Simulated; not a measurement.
# Y2Cr2O8, PBE: a self-consistent calculation at fixed positions

Program: an electronic-structure code (development build), plane waves with its own PAW datasets. The cell is disordered. It was generated, and needn't be a real material.

## Input

Lengths are in Å, energies in eV and positions fractional. Keys for the starting density, mixing and convergence are left out.

```yaml
crystal:
  lattice:
    - [4.966203, -0.829802, 3.817233]
    - [-0.813574, 6.123592, 0.961459]
    - [-1.419158, -0.165406, 4.54639]
  atoms:
    - { symbol: "Y", position: [0.069635, 0.811544, 0.507162] }
    - { symbol: "Y", position: [0.435025, 0.311901, 0.407662] }
    - { symbol: Cr, position: [0.553961, 0.771333, 0.787664] }
    - { symbol: Cr, position: [0.855368, 0.074874, 0.098636] }
    - { symbol: O, position: [0.497861, 0.746121, 0.343628] }
    - { symbol: O, position: [0.487285, 0.999698, 0.109752] }
    - { symbol: O, position: [0.174295, 0.754918, 0.967495] }
    - { symbol: O, position: [0.202062, 0.468805, 0.001083] }
    - { symbol: O, position: [0.864889, 0.38304, 0.594505] }
    - { symbol: O, position: [0.274931, 0.048462, 0.945113] }
    - { symbol: O, position: [0.771313, 0.675898, 0.099791] }
    - { symbol: O, position: [0.492988, 0.401652, 0.862511] }
kpoints:
  mp_grid: { grid: [3, 3, 4], shift: [0.5, 0.5, 0.0] }
magnetization:
  spin_polarized: false
scf:
  occupations: { method: fermi_dirac }
  lower_state_search: "off"
hamiltonian:
  pseudopotentials: { kind: paw }
  xc: pbe
basis:
  ecutwfc: 420
```

## Result

- Free energy: -18973.9593 eV per cell, -1581.1633 eV per atom (its zero depends on the PAW datasets)
- Energy extrapolated to zero smearing: -18973.6807 eV per cell
- Valence electrons: 98
- k-points at the start of the run: 19
- Spin: not polarised

Electrons near each atom are the smooth valence density's integral over a sphere (radii in Å: Y 1.40, Cr 1.40, O 0.95). The spheres may overlap, only waves up to 11 Å⁻¹ are summed, and the values aren't ionic charges.

| Atom | Electrons |
|---|---|
| Y 1 | 8.68 |
| Y 2 | 8.60 |
| Cr 3 | 12.90 |
| Cr 4 | 12.67 |
| O 5 | 5.45 |
| O 6 | 5.48 |
| O 7 | 5.45 |
| O 8 | 5.34 |
| O 9 | 5.30 |
| O 10 | 5.44 |
| O 11 | 5.39 |
| O 12 | 5.43 |

Long-wave Fourier components of the smooth valence density, as its integral over the cell times exp(-iG·r), in electrons:

| h k l | d, Å | Re | Im |
|---|---|---|---|
| 0 1 0 | 6.048 | 6.78 | 13.0 |
| 1 0 0 | 5.800 | -12.8 | 0.23 |
| 1 -1 0 | 4.696 | 3.41 | 5.54 |
| 0 0 1 | 4.366 | 17.9 | -0.15 |
| 1 0 1 | 4.363 | 1.78 | -5.41 |
| 0 1 1 | 3.967 | 3.63 | -6.22 |
| 1 1 0 | 3.813 | 3.89 | -0.76 |
| 1 1 1 | 3.643 | 7.93 | 0.24 |
| 1 -1 1 | 3.442 | 1.66 | 10.3 |
| 0 1 -1 | 3.226 | 14.5 | 8.97 |
| 0 2 0 | 3.024 | -8.37 | 6.59 |
| 1 -1 -1 | 2.998 | 0.53 | 10.7 |
| 1 0 -1 | 2.990 | -4.19 | 3.36 |
| 2 0 1 | 2.987 | -3.76 | 3.72 |

This state isn't known to be the ground state.
